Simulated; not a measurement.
# Cs2SbAgCl6, PBE: a self-consistent calculation at fixed positions

Program: an electronic-structure code (development build), plane waves with its own PAW datasets. The cell matches entry 1546185 of the Crystallography Open Database, at 1.020 times its volume per atom.

## Input

Lengths are in Å, energies in eV and positions fractional. Keys for the starting density, mixing and convergence are left out.

```yaml
crystal:
  lattice:
    - [0.0, 5.36822, 5.36822]
    - [5.36822, 0.0, 5.36822]
    - [5.36822, 5.36822, 0.0]
  atoms:
    - { symbol: Cs, position: [0.25, 0.25, 0.25] }
    - { symbol: Cs, position: [0.75, 0.75, 0.75] }
    - { symbol: Sb, position: [0.0, 0.0, 0.0] }
    - { symbol: Ag, position: [0.5, 0.5, 0.5] }
    - { symbol: Cl, position: [0.75373, 0.24627, 0.24627] }
    - { symbol: Cl, position: [0.24627, 0.75373, 0.24627] }
    - { symbol: Cl, position: [0.24627, 0.75373, 0.75373] }
    - { symbol: Cl, position: [0.75373, 0.24627, 0.75373] }
    - { symbol: Cl, position: [0.24627, 0.24627, 0.75373] }
    - { symbol: Cl, position: [0.75373, 0.75373, 0.24627] }
kpoints:
  mp_grid: { grid: [3, 3, 3], shift: [0.0, 0.0, 0.0] }
magnetization:
  spin_polarized: false
scf:
  occupations: { method: fermi_dirac }
  lower_state_search: "off"
hamiltonian:
  pseudopotentials: { kind: paw }
  xc: pbe
basis:
  ecutwfc: 420
```

## Result

- Free energy: -31906.5706 eV per cell, -3190.6571 eV per atom (its zero depends on the PAW datasets)
- Energy extrapolated to zero smearing: -31906.5705 eV per cell
- Valence electrons: 94
- k-points at the start of the run: 4
- Spin: not polarised

Electrons near each atom are the smooth valence density's integral over a sphere (radii in Å: Cs 1.40, Sb 1.40, Ag 1.40, Cl 1.28). The spheres may overlap, only waves up to 11 Å⁻¹ are summed, and the values aren't ionic charges.

| Atom | Electrons |
|---|---|
| Cs 1 | 6.67 |
| Cs 2 | 6.67 |
| Sb 3 | 12.81 |
| Ag 4 | 17.86 |
| Cl 5 | 6.21 |
| Cl 6 | 6.21 |
| Cl 7 | 6.21 |
| Cl 8 | 6.21 |
| Cl 9 | 6.21 |
| Cl 10 | 6.21 |

Long-wave Fourier components of the smooth valence density, as its integral over the cell times exp(-iG·r), in electrons:

| h k l | d, Å | Re | Im |
|---|---|---|---|
| 0 0 1 | 6.199 | -3.47 | 0.00 |
| 0 1 0 | 6.199 | -3.47 | 0.00 |
| 1 0 0 | 6.199 | -3.47 | 0.00 |
| 1 1 1 | 6.199 | -3.47 | 0.00 |
| 0 1 1 | 5.368 | 27.8 | 0.00 |
| 1 0 1 | 5.368 | 27.8 | 0.00 |
| 1 1 0 | 5.368 | 27.8 | 0.00 |
| 0 1 -1 | 3.796 | 24.3 | 0.00 |
| 1 0 -1 | 3.796 | 24.3 | 0.00 |
| 1 1 2 | 3.796 | 24.3 | 0.00 |
| 1 2 1 | 3.796 | 24.3 | 0.00 |
| 1 -1 0 | 3.796 | 24.3 | 0.00 |
| 2 1 1 | 3.796 | 24.3 | 0.00 |
| 0 1 2 | 3.237 | -4.23 | 0.00 |

This state isn't known to be the ground state.
